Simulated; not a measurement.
# SeHo2, r2SCAN: a self-consistent calculation at fixed positions

Program: an electronic-structure code (development build), plane waves with its own PAW datasets. The cell is a known structure type with other elements put in, at an estimated volume. It was generated, and needn't be a real material.

## Input

Lengths are in Å, energies in eV and positions fractional. Keys for the starting density, mixing and convergence are left out.

```yaml
crystal:
  lattice:
    - [0.0, 3.471019, 3.471019]
    - [3.471019, 0.0, 3.471019]
    - [3.471019, 3.471019, 0.0]
  atoms:
    - { symbol: Se, position: [0.0, 0.0, 0.0] }
    - { symbol: Ho, position: [0.25, 0.25, 0.25] }
    - { symbol: Ho, position: [0.75, 0.75, 0.75] }
kpoints:
  mp_grid: { grid: [5, 5, 5], shift: [0.0, 0.0, 0.0] }
magnetization:
  spin_polarized: false
scf:
  occupations: { method: cold, width: 0.0638 }
hamiltonian:
  pseudopotentials: { kind: paw }
  xc: r2scan
basis:
  ecutwfc: 500
```

## Result

- Free energy: -28136.5374 eV per cell, -9378.8458 eV per atom (its zero depends on the PAW datasets)
- Energy extrapolated to zero smearing: -28136.5250 eV per cell
- Valence electrons: 58
- k-points at the start of the run: 63 (the crystal's symmetry wasn't imposed)
- Spin: not polarised

Electrons near each atom are the smooth valence density's integral over a sphere (radii in Å: Se 1.40, Ho 1.40). The spheres may overlap, only waves up to 11 Å⁻¹ are summed, and the values aren't ionic charges.

| Atom | Electrons |
|---|---|
| Se 1 | 15.20 |
| Ho 2 | 18.96 |
| Ho 3 | 18.96 |

Long-wave Fourier components of the smooth valence density, as its integral over the cell times exp(-iG·r), in electrons:

| h k l | d, Å | Re | Im |
|---|---|---|---|
| 0 0 1 | 4.008 | 12.6 | 0.00 |
| 0 1 0 | 4.008 | 12.6 | 0.00 |
| 1 0 0 | 4.008 | 12.6 | 0.00 |
| 1 1 1 | 4.008 | 12.6 | 0.00 |
| 0 1 1 | 3.471 | -17.7 | 0.00 |
| 1 0 1 | 3.471 | -17.7 | 0.00 |
| 1 1 0 | 3.471 | -17.7 | 0.00 |
| 0 1 -1 | 2.454 | 32.8 | 0.00 |
| 1 0 -1 | 2.454 | 32.8 | 0.00 |
| 1 1 2 | 2.454 | 32.8 | 0.00 |
| 1 2 1 | 2.454 | 32.8 | 0.00 |
| 1 -1 0 | 2.454 | 32.8 | 0.00 |
| 2 1 1 | 2.454 | 32.8 | 0.00 |
| 0 1 2 | 2.093 | 8.04 | 0.00 |

This state isn't known to be the ground state.
